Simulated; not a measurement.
# O6Sn2Cu2, PBE +U: a self-consistent calculation at fixed positions

Program: an electronic-structure code (development build), plane waves with its own PAW datasets. The cell is a known structure type with other elements put in, then strained and with its atoms displaced. It was generated, and needn't be a real material.

## Input

Lengths are in Å, energies in eV and positions fractional. Keys for the starting density, mixing and convergence are left out.

```yaml
crystal:
  lattice:
    - [5.064832, -0.109067, -0.067114]
    - [-0.19314, 8.803964, 0.12224]
    - [-0.040968, 0.042137, 3.039081]
  atoms:
    - { symbol: O, position: [0.840133, 0.148267, 0.504282] }
    - { symbol: O, position: [0.205511, 0.669808, 0.593596] }
    - { symbol: O, position: [0.262457, 0.003035, 0.081881] }
    - { symbol: O, position: [0.670364, 0.466314, 0.017964] }
    - { symbol: Sn, position: [0.063224, 0.989131, 0.508253] }
    - { symbol: Sn, position: [0.920105, 0.500843, 0.458842] }
    - { symbol: Cu, position: [0.529298, 0.224729, 0.995235], spin: 1.0 }
    - { symbol: Cu, position: [0.449504, 0.737063, 0.916918], spin: 1.0 }
    - { symbol: O, position: [0.776792, 0.842538, 0.447148] }
    - { symbol: O, position: [0.228264, 0.322708, 0.422005] }
kpoints:
  mp_grid: { grid: [4, 2, 6], shift: [0.5, 0.0, 0.5] }
magnetization:
  spin_polarized: true
scf:
  occupations: { method: cold, width: 0.1233 }
hamiltonian:
  pseudopotentials: { kind: paw }
  xc: pbe
  hubbard:
    projectors: all-electron-ortho-atomic
    sites:
      - { species: Cu, l: d, u_eff: 2.81 }
      - { species: O, l: p, u_eff: 0.0 }
    v: [{ species: [Cu, O], l: [d, p], v: 0.78, r_cut: 1.989 }]
basis:
  ecutwfc: 420
```

## Result

- Free energy: -28689.8473 eV per cell, -2868.9847 eV per atom (its zero depends on the PAW datasets)
- Energy extrapolated to zero smearing: -28689.8461 eV per cell
- Valence electrons: 102
- k-points at the start of the run: 24
- Spin: collinear
- Total spin moment of the cell: about 2.0 μB

Electrons near each atom are the smooth valence density's integral over a sphere (radii in Å: O 0.95, Sn 1.40, Cu 1.40). The spheres may overlap, only waves up to 11 Å⁻¹ are summed, and the values aren't ionic charges. The spin moments are the program's own, from other spheres that don't overlap.

| Atom | Electrons | Spin moment, μB |
|---|---|---|
| O 1 | 5.62 | 0.34 |
| O 2 | 5.71 | 0.14 |
| O 3 | 5.97 | 0.00 |
| O 4 | 5.70 | -0.01 |
| Sn 5 | 13.89 | 0.00 |
| Sn 6 | 12.57 | 0.00 |
| Cu 7 | 18.12 | 0.32 |
| Cu 8 | 18.92 | 0.34 |
| O 9 | 5.58 | 0.20 |
| O 10 | 5.38 | 0.56 |

Long-wave Fourier components of the smooth valence density, as its integral over the cell times exp(-iG·r), in electrons:

| h k l | d, Å | Re | Im |
|---|---|---|---|
| 0 1 0 | 8.795 | 2.86 | -0.18 |
| 1 0 0 | 5.060 | -10.0 | -2.43 |
| 1 -1 0 | 4.470 | -5.77 | -8.21 |
| 0 2 0 | 4.398 | -11.0 | -5.02 |
| 1 1 0 | 4.307 | 10.5 | -6.56 |
| 1 -2 0 | 3.392 | 41.4 | -0.59 |
| 1 2 0 | 3.251 | 36.8 | 8.80 |
| 0 0 1 | 3.037 | 3.34 | 2.37 |
| 0 3 0 | 2.932 | -2.25 | -2.35 |
| 0 1 1 | 2.895 | -10.3 | -3.97 |
| 0 1 -1 | 2.848 | 8.59 | -2.29 |
| 1 0 -1 | 2.634 | -46.8 | 5.26 |
| 1 -3 0 | 2.585 | 6.23 | -32.4 |
| 1 0 1 | 2.575 | -40.2 | -9.66 |

This state isn't known to be the ground state.
